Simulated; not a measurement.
# H2, r2SCAN: a self-consistent calculation at fixed positions

Program: an electronic-structure code (development build), plane waves with its own PAW datasets. The system is an isolated atom, molecule or cluster in a periodic box.

## Input

Lengths are in Å, energies in eV and positions fractional. Keys for the starting density, mixing and convergence are left out.

```yaml
crystal:
  lattice:
    - [10.637393, 0.0, 0.0]
    - [0.0, 10.729987, 0.0]
    - [0.0, 0.0, 10.460336]
  atoms:
    - { symbol: H, position: [0.482780597, 0.477122149, 0.510172529], spin: 2.0 }
    - { symbol: H, position: [0.517219403, 0.522877851, 0.489827471] }
kpoints:
  mp_grid: { grid: [1, 1, 1], shift: [0.0, 0.0, 0.0] }
magnetization:
  spin_polarized: true
scf:
  occupations: { method: fermi_dirac }
hamiltonian:
  pseudopotentials: { kind: paw }
  xc: r2scan
basis:
  ecutwfc: 500
```

## Result

- Free energy: -31.6980 eV per cell, -15.8490 eV per atom (its zero depends on the PAW datasets)
- Energy extrapolated to zero smearing: -31.6980 eV per cell
- Valence electrons: 2
- k-points at the start of the run: 1
- Spin: collinear, with every site's spin moment under 0.01 μB

Electrons near each atom are the smooth valence density's integral over a sphere (radii in Å: H 0.66). The spheres may overlap, only waves up to 11 Å⁻¹ are summed, and the values aren't ionic charges.

| Atom | Electrons |
|---|---|
| H 1 | 0.89 |
| H 2 | 0.89 |

Long-wave Fourier components of the smooth valence density, as its integral over the cell times exp(-iG·r), in electrons:

| h k l | d, Å | Re | Im |
|---|---|---|---|
| 0 1 0 | 10.730 | -1.92 | 0.00 |
| 1 0 0 | 10.637 | -1.93 | 0.00 |
| 0 0 1 | 10.460 | -1.93 | 0.00 |
| 1 1 0 | 7.554 | 1.84 | 0.00 |
| 1 -1 0 | 7.554 | 1.87 | 0.00 |
| 0 1 1 | 7.490 | 1.86 | 0.00 |
| 0 1 -1 | 7.490 | 1.84 | 0.00 |
| 1 0 1 | 7.458 | 1.86 | 0.00 |
| 1 0 -1 | 7.458 | 1.85 | 0.00 |
| 1 1 1 | 6.124 | -1.79 | 0.00 |
| 1 1 -1 | 6.124 | -1.76 | 0.00 |
| 1 -1 1 | 6.124 | -1.80 | 0.00 |
| 1 -1 -1 | 6.124 | -1.80 | 0.00 |
| 0 2 0 | 5.365 | 1.71 | 0.00 |

This state isn't known to be the ground state.
